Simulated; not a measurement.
# Y8Ru16Ge16, PBE: a self-consistent calculation at fixed positions

Program: an electronic-structure code (development build), plane waves with its own PAW datasets. The cell is a slab in vacuum. It was generated, and needn't be a real material.

## Input

Lengths are in Å, energies in eV and positions fractional. Keys for the starting density, mixing and convergence are left out.

```yaml
crystal:
  lattice:
    - [5.666261, 0.0, 0.0]
    - [-0.003553, -5.905115, 0.0]
    - [0.0, 0.0, 33.045442]
  atoms:
    - { symbol: "Y", position: [0.232203, 0.445948, 0.067079] }
    - { symbol: "Y", position: [0.506498, 0.930791, 0.143399] }
    - { symbol: "Y", position: [0.773191, 0.433387, 0.220452] }
    - { symbol: "Y", position: [0.038314, 0.926236, 0.295681] }
    - { symbol: "Y", position: [0.307673, 0.429325, 0.370673] }
    - { symbol: "Y", position: [0.573811, 0.925169, 0.448027] }
    - { symbol: "Y", position: [0.846777, 0.436974, 0.523795] }
    - { symbol: "Y", position: [0.108218, 0.925309, 0.599528] }
    - { symbol: Ru, position: [0.729445, 0.682103, 0.066978] }
    - { symbol: Ru, position: [0.008434, 0.184138, 0.142809] }
    - { symbol: Ru, position: [0.267484, 0.68564, 0.219331] }
    - { symbol: Ru, position: [0.544183, 0.185202, 0.295359] }
    - { symbol: Ru, position: [0.818505, 0.673177, 0.37076] }
    - { symbol: Ru, position: [0.072627, 0.171108, 0.447751] }
    - { symbol: Ru, position: [0.342733, 0.67776, 0.523322] }
    - { symbol: Ru, position: [0.61367, 0.169895, 0.601198] }
    - { symbol: Ru, position: [0.733742, 0.180654, 0.067223] }
    - { symbol: Ru, position: [0.000909, 0.684511, 0.142317] }
    - { symbol: Ru, position: [0.271432, 0.193211, 0.218405] }
    - { symbol: Ru, position: [0.547219, 0.684534, 0.294049] }
    - { symbol: Ru, position: [0.8128, 0.185957, 0.371028] }
    - { symbol: Ru, position: [0.076358, 0.681886, 0.446962] }
    - { symbol: Ru, position: [0.361233, 0.180773, 0.523345] }
    - { symbol: Ru, position: [0.613972, 0.67519, 0.600778] }
    - { symbol: Ge, position: [0.426307, 0.939997, 0.045707] }
    - { symbol: Ge, position: [0.686922, 0.421765, 0.122426] }
    - { symbol: Ge, position: [0.953476, 0.923848, 0.200389] }
    - { symbol: Ge, position: [0.231834, 0.426406, 0.275633] }
    - { symbol: Ge, position: [0.49397, 0.930641, 0.351736] }
    - { symbol: Ge, position: [0.764665, 0.429863, 0.426873] }
    - { symbol: Ge, position: [0.037134, 0.932689, 0.50498] }
    - { symbol: Ge, position: [0.299341, 0.433883, 0.582936] }
    - { symbol: Ge, position: [0.773942, 0.432325, 0.009687] }
    - { symbol: Ge, position: [0.049158, 0.934046, 0.085111] }
    - { symbol: Ge, position: [0.313067, 0.435161, 0.160097] }
    - { symbol: Ge, position: [0.582882, 0.936312, 0.238976] }
    - { symbol: Ge, position: [0.853188, 0.434833, 0.314364] }
    - { symbol: Ge, position: [0.119076, 0.930275, 0.390054] }
    - { symbol: Ge, position: [0.388763, 0.430345, 0.467554] }
    - { symbol: Ge, position: [0.660413, 0.918502, 0.543914] }
kpoints:
  mp_grid: { grid: [3, 3, 1], shift: [0.0, 0.0, 0.0] }
magnetization:
  spin_polarized: false
scf:
  occupations: { method: gaussian, width: 0.047 }
  lower_state_search: "off"
hamiltonian:
  pseudopotentials: { kind: paw }
  xc: pbe
basis:
  ecutwfc: 420
```

## Result

- Free energy: -193583.7683 eV per cell, -4839.5942 eV per atom (its zero depends on the PAW datasets)
- Energy extrapolated to zero smearing: -193583.7479 eV per cell
- Valence electrons: 568
- k-points at the start of the run: 5
- Spin: not polarised

Electrons near each atom are the smooth valence density's integral over a sphere (radii in Å: Y 1.40, Ru 1.40, Ge 1.40). The spheres may overlap, only waves up to 11 Å⁻¹ are summed, and the values aren't ionic charges.

| Atom | Electrons |
|---|---|
| Y 1 | 8.84 |
| Y 2 | 8.89 |
| Y 3 | 8.89 |
| Y 4 | 8.90 |
| Y 5 | 8.90 |
| Y 6 | 8.88 |
| Y 7 | 8.84 |
| Y 8 | 8.78 |
| Ru 9 | 15.41 |
| Ru 10 | 15.49 |
| Ru 11 | 15.49 |
| Ru 12 | 15.54 |
| Ru 13 | 15.54 |
| Ru 14 | 15.49 |
| Ru 15 | 15.50 |
| Ru 16 | 15.05 |
| Ru 17 | 15.47 |
| Ru 18 | 15.50 |
| Ru 19 | 15.48 |
| Ru 20 | 15.53 |
| Ru 21 | 15.52 |
| Ru 22 | 15.49 |
| Ru 23 | 15.45 |
| Ru 24 | 15.10 |
| Ge 25 | 13.19 |
| Ge 26 | 13.69 |
| Ge 27 | 13.63 |
| Ge 28 | 13.70 |
| Ge 29 | 13.58 |
| Ge 30 | 13.70 |
| Ge 31 | 13.67 |
| Ge 32 | 13.36 |
| Ge 33 | 12.92 |
| Ge 34 | 13.59 |
| Ge 35 | 13.69 |
| Ge 36 | 13.70 |
| Ge 37 | 13.77 |
| Ge 38 | 13.71 |
| Ge 39 | 13.67 |
| Ge 40 | 13.65 |

Long-wave Fourier components of the smooth valence density, as its integral over the cell times exp(-iG·r), in electrons:

| h k l | d, Å | Re | Im |
|---|---|---|---|
| 0 0 1 | 33.045 | -115 | -252 |
| 0 0 2 | 16.523 | 59.3 | -70.2 |
| 0 0 3 | 11.015 | -44.4 | -12.7 |
| 0 0 4 | 8.261 | -12.7 | -67.9 |
| 0 0 5 | 6.609 | 5.29 | -5.92 |
| 0 1 0 | 5.905 | -1.37 | 1.61 |
| 0 1 1 | 5.813 | -8.01 | -2.96 |
| 0 1 -1 | 5.813 | -5.37 | -7.70 |
| 1 0 0 | 5.666 | -11.3 | 13.3 |
| 1 0 1 | 5.585 | 19.0 | 6.32 |
| 1 0 -1 | 5.585 | 15.2 | 42.6 |
| 0 1 2 | 5.561 | 2.47 | -3.99 |
| 0 1 -2 | 5.561 | -3.17 | 5.33 |
| 0 0 6 | 5.508 | -34.4 | -14.1 |

This state isn't known to be the ground state.
